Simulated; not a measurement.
# PtRu2Si2, r2SCAN: a self-consistent calculation at fixed positions

Program: an electronic-structure code (development build), plane waves with its own PAW datasets. The cell is a known structure type with other elements put in, at an estimated volume. It was generated, and needn't be a real material.

## Input

Lengths are in Å, energies in eV and positions fractional. Keys for the starting density, mixing and convergence are left out.

```yaml
crystal:
  lattice:
    - [0.0, 3.987761, 0.0]
    - [3.987761, 0.0, 0.0]
    - [1.993881, 1.993881, -4.575845]
  atoms:
    - { symbol: Pt, position: [0.0, 0.0, 0.0] }
    - { symbol: Ru, position: [0.75, 0.25, 0.5] }
    - { symbol: Ru, position: [0.25, 0.75, 0.5] }
    - { symbol: Si, position: [0.375, 0.375, 0.25] }
    - { symbol: Si, position: [0.625, 0.625, 0.75] }
kpoints:
  mp_grid: { grid: [5, 5, 4], shift: [0.5, 0.5, 0.0] }
magnetization:
  spin_polarized: false
scf:
  occupations: { method: fermi_dirac }
  lower_state_search: "off"
hamiltonian:
  pseudopotentials: { kind: paw }
  xc: r2scan
basis:
  ecutwfc: 500
```

## Result

- Free energy: -25596.8079 eV per cell, -5119.3616 eV per atom (its zero depends on the PAW datasets)
- Energy extrapolated to zero smearing: -25596.7222 eV per cell
- Valence electrons: 58
- k-points at the start of the run: 33
- Spin: not polarised

Electrons near each atom are the smooth valence density's integral over a sphere (radii in Å: Pt 1.40, Ru 1.40, Si 1.40). The spheres may overlap, only waves up to 11 Å⁻¹ are summed, and the values aren't ionic charges.

| Atom | Electrons |
|---|---|
| Pt 1 | 16.75 |
| Ru 2 | 15.66 |
| Ru 3 | 15.66 |
| Si 4 | 4.31 |
| Si 5 | 4.31 |

Long-wave Fourier components of the smooth valence density, as its integral over the cell times exp(-iG·r), in electrons:

| h k l | d, Å | Re | Im |
|---|---|---|---|
| 0 0 1 | 4.576 | -11.2 | 0.00 |
| 0 1 1 | 3.656 | 10.3 | 0.00 |
| 1 0 1 | 3.656 | 10.3 | 0.00 |
| 0 1 0 | 3.656 | 10.3 | 0.00 |
| 1 0 0 | 3.656 | 10.3 | 0.00 |
| 1 1 1 | 2.820 | -6.21 | 0.00 |
| 1 -1 0 | 2.820 | -6.21 | 0.00 |
| 0 1 2 | 2.423 | 9.31 | 0.00 |
| 0 1 -1 | 2.423 | 9.31 | 0.00 |
| 1 0 2 | 2.423 | 9.31 | 0.00 |
| 1 0 -1 | 2.423 | 9.31 | 0.00 |
| 1 -1 1 | 2.401 | 23.6 | 0.00 |
| 1 -1 -1 | 2.401 | 23.6 | 0.00 |
| 1 1 0 | 2.401 | 23.6 | 0.00 |

This state isn't known to be the ground state.
